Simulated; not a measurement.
# FeO3Ba, HSE06: a self-consistent calculation at fixed positions

Program: an electronic-structure code (development build), plane waves with its own PAW datasets. The cell is strained, with displaced atoms. It was generated, and needn't be a real material.

## Input

Lengths are in Å, energies in eV and positions fractional. Keys for the starting density, mixing and convergence are left out.

```yaml
crystal:
  lattice:
    - [3.98236, 0.018595, 0.010402]
    - [0.018595, 3.980784, -0.013187]
    - [0.010402, -0.013187, 3.966188]
  atoms:
    - { symbol: Fe, position: [0.490286, 0.492074, 0.493756], spin: 4.0 }
    - { symbol: O, position: [0.519824, 0.48146, 0.010919] }
    - { symbol: O, position: [0.002592, 0.512533, 0.49589] }
    - { symbol: O, position: [0.477506, 0.988419, 0.466862] }
    - { symbol: Ba, position: [0.01789, 0.983893, 0.984444] }
kpoints:
  mp_grid: { grid: [3, 3, 3], shift: [0, 0, 0] }
magnetization:
  spin_polarized: true
scf:
  occupations: { method: gaussian, width: 0.0369 }
  lower_state_search: full
hamiltonian:
  pseudopotentials: { kind: paw }
  xc: hse06
basis:
  ecutwfc: 420
```

## Result

The hybrid ran on the mesh above. Its free energy and density were then corrected to a 5×5×5 mesh, by adding the change that a PBE run showed between the two meshes.

- Free energy: -12137.0855 eV per cell, -2427.4171 eV per atom (its zero depends on the PAW datasets)
- Valence electrons: 44
- Spin: collinear
- Total spin moment of the cell: about 4.2 μB

Electrons near each atom are the smooth valence density's integral over a sphere (radii in Å: Fe 1.40, O 0.95, Ba 1.40). The spheres may overlap, only waves up to 11 Å⁻¹ are summed, and the values aren't ionic charges. The spin moments are the program's own, from other spheres that don't overlap.

| Atom | Electrons | Spin moment, μB |
|---|---|---|
| Fe 1 | 15.93 | 3.60 |
| O 2 | 5.68 | 0.03 |
| O 3 | 5.68 | 0.02 |
| O 4 | 5.68 | 0.01 |
| Ba 5 | 7.44 | 0.01 |

Long-wave Fourier components of the smooth valence density, as its integral over the cell times exp(-iG·r), in electrons:

| h k l | d, Å | Re | Im |
|---|---|---|---|
| 1 0 0 | 3.982 | -12.4 | -1.54 |
| 0 1 0 | 3.981 | -12.5 | 0.09 |
| 0 0 1 | 3.966 | -12.4 | -1.55 |
| 1 1 0 | 2.829 | 9.46 | 0.61 |
| 0 1 -1 | 2.819 | 9.47 | -0.56 |
| 1 0 1 | 2.818 | 9.13 | 3.32 |
| 1 0 -1 | 2.803 | 9.24 | -0.26 |
| 1 -1 0 | 2.802 | 9.15 | -2.10 |
| 0 1 1 | 2.800 | 9.38 | -0.09 |
| 1 1 -1 | 2.304 | 3.23 | -1.06 |
| 1 1 1 | 2.302 | 3.00 | -0.30 |
| 1 -1 1 | 2.298 | 2.89 | -0.48 |
| 1 -1 -1 | 2.280 | 2.96 | -1.24 |
| 2 0 0 | 1.991 | 17.8 | 0.80 |

This state isn't known to be the ground state. A hybrid can settle in a wrong state on a partly filled d or f shell, so these values are doubtful.
